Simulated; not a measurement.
# Gd4Ni4B2ErCo2, r2SCAN: a self-consistent calculation at fixed positions

Program: an electronic-structure code (development build), plane waves with its own PAW datasets. The cell is a stack of two films. It was generated, and needn't be a real material.

## Input

Lengths are in Å, energies in eV and positions fractional. Keys for the starting density, mixing and convergence are left out.

```yaml
crystal:
  lattice:
    - [3.664139, 0.011083, -0.016137]
    - [1.847346, 5.157794, 0.05171]
    - [-0.055609, 0.14945, 12.765964]
  atoms:
    - { symbol: Gd, position: [0.955045, 0.981201, 0.089364] }
    - { symbol: Gd, position: [0.933411, 0.033552, 0.442116] }
    - { symbol: Gd, position: [0.685891, 0.5541, 0.265505] }
    - { symbol: Gd, position: [0.673717, 0.552777, 0.616559] }
    - { symbol: Ni, position: [0.246271, 0.432939, 0.091178] }
    - { symbol: Ni, position: [0.221214, 0.429834, 0.445162] }
    - { symbol: Ni, position: [0.375784, 0.11832, 0.268696] }
    - { symbol: Ni, position: [0.372656, 0.134001, 0.628443] }
    - { symbol: B, position: [0.776045, 0.220923, 0.950278] }
    - { symbol: B, position: [0.158871, 0.511529, 0.758459] }
    - { symbol: Er, position: [0.43153, 0.874453, 0.857868] }
    - { symbol: Co, position: [0.704283, 0.318119, 0.785209] }
    - { symbol: Co, position: [0.150834, 0.42869, 0.918764] }
kpoints:
  mp_grid: { grid: [5, 4, 2], shift: [0.0, 0.5, 0.5] }
magnetization:
  spin_polarized: false
scf:
  occupations: { method: fermi_dirac }
  lower_state_search: standard
hamiltonian:
  pseudopotentials: { kind: paw }
  xc: r2scan
basis:
  ecutwfc: 500
```

## Result

- Free energy: -83405.7174 eV per cell, -6415.8244 eV per atom (its zero depends on the PAW datasets)
- Energy extrapolated to zero smearing: -83405.1667 eV per cell
- Valence electrons: 206
- k-points at the start of the run: 20
- Spin: not polarised

Electrons near each atom are the smooth valence density's integral over a sphere (radii in Å: Gd 1.40, Ni 1.38, B 1.15, Er 1.40, Co 1.39). The spheres may overlap, only waves up to 11 Å⁻¹ are summed, and the values aren't ionic charges.

| Atom | Electrons |
|---|---|
| Gd 1 | 16.06 |
| Gd 2 | 15.90 |
| Gd 3 | 15.85 |
| Gd 4 | 16.03 |
| Ni 5 | 17.59 |
| Ni 6 | 17.59 |
| Ni 7 | 17.55 |
| Ni 8 | 17.45 |
| B 9 | 2.84 |
| B 10 | 2.82 |
| Er 11 | 19.96 |
| Co 12 | 17.10 |
| Co 13 | 17.00 |

Long-wave Fourier components of the smooth valence density, as its integral over the cell times exp(-iG·r), in electrons:

| h k l | d, Å | Re | Im |
|---|---|---|---|
| 0 0 1 | 12.763 | 2.30 | 3.42 |
| 0 0 2 | 6.381 | -3.12 | 7.47 |
| 0 1 0 | 5.151 | -14.5 | -38.1 |
| 0 1 1 | 4.816 | -1.74 | 4.05 |
| 0 1 -1 | 4.739 | -2.43 | 12.1 |
| 0 0 3 | 4.254 | -12.2 | 5.08 |
| 0 1 2 | 4.055 | -7.69 | 3.13 |
| 0 1 -2 | 3.963 | -0.04 | 0.75 |
| 1 1 0 | 3.459 | -22.0 | 0.04 |
| 1 0 0 | 3.446 | -14.5 | -24.5 |
| 1 0 -1 | 3.340 | 16.8 | 6.82 |
| 1 1 -1 | 3.339 | -15.6 | 3.20 |
| 1 1 1 | 3.338 | 20.4 | 10.5 |
| 0 1 3 | 3.318 | -12.4 | -7.46 |

This state isn't known to be the ground state.
